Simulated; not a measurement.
# WSr2O6Co, RPBE: a self-consistent calculation at fixed positions

Program: an electronic-structure code (development build), plane waves with its own PAW datasets. The cell is strained, with displaced atoms. It was generated, and needn't be a real material.

## Input

Lengths are in Å, energies in eV and positions fractional. Keys for the starting density, mixing and convergence are left out.

```yaml
crystal:
  lattice:
    - [0.107453, 3.874893, 3.751178]
    - [3.724781, 0.124705, 3.733926]
    - [3.942725, 4.075585, -0.093238]
  atoms:
    - { symbol: W, position: [0.99093, 0.995708, 0.016429] }
    - { symbol: Sr, position: [0.255407, 0.258254, 0.244878] }
    - { symbol: Sr, position: [0.775074, 0.730498, 0.725064] }
    - { symbol: O, position: [0.751782, 0.239199, 0.245648] }
    - { symbol: O, position: [0.280156, 0.758234, 0.212279] }
    - { symbol: O, position: [0.207371, 0.746319, 0.756113] }
    - { symbol: O, position: [0.722515, 0.253612, 0.770528] }
    - { symbol: O, position: [0.234613, 0.27701, 0.740597] }
    - { symbol: O, position: [0.718473, 0.7403, 0.29817] }
    - { symbol: Co, position: [0.501648, 0.48659, 0.503202] }
kpoints:
  mp_grid: { grid: [4, 4, 4], shift: [0.0, 0.0, 0.5] }
magnetization:
  spin_polarized: false
scf:
  occupations: { method: fermi_dirac }
  lower_state_search: "off"
hamiltonian:
  pseudopotentials: { kind: paw }
  xc: rpbe
basis:
  ecutwfc: 420
```

## Result

- Free energy: -26051.1050 eV per cell, -2605.1105 eV per atom (its zero depends on the PAW datasets)
- Energy extrapolated to zero smearing: -26051.0392 eV per cell
- Valence electrons: 87
- k-points at the start of the run: 32
- Spin: not polarised

Electrons near each atom are the smooth valence density's integral over a sphere (radii in Å: W 1.40, Sr 1.40, O 0.95, Co 1.39). The spheres may overlap, only waves up to 11 Å⁻¹ are summed, and the values aren't ionic charges.

| Atom | Electrons |
|---|---|
| W 1 | 13.60 |
| Sr 2 | 8.13 |
| Sr 3 | 8.19 |
| O 4 | 5.89 |
| O 5 | 5.79 |
| O 6 | 5.78 |
| O 7 | 5.77 |
| O 8 | 5.81 |
| O 9 | 5.81 |
| Co 10 | 18.12 |

Long-wave Fourier components of the smooth valence density, as its integral over the cell times exp(-iG·r), in electrons:

| h k l | d, Å | Re | Im |
|---|---|---|---|
| 0 0 1 | 4.612 | -5.00 | -0.39 |
| 1 1 1 | 4.464 | -4.21 | -1.03 |
| 1 0 0 | 4.306 | -4.82 | 0.76 |
| 0 1 0 | 4.276 | -6.56 | -0.89 |
| 1 0 1 | 3.902 | 20.9 | 0.21 |
| 1 1 0 | 3.788 | 20.7 | 2.86 |
| 0 1 1 | 3.769 | 20.9 | -3.33 |
| 1 1 2 | 2.832 | 18.6 | -2.53 |
| 0 1 -1 | 2.742 | 18.6 | 2.24 |
| 1 0 -1 | 2.710 | 17.8 | -4.20 |
| 2 1 1 | 2.694 | 17.4 | 1.64 |
| 1 2 1 | 2.635 | 17.4 | 0.89 |
| 1 -1 0 | 2.604 | 17.0 | -1.19 |
| 1 0 2 | 2.415 | -9.56 | -0.26 |

This state isn't known to be the ground state.
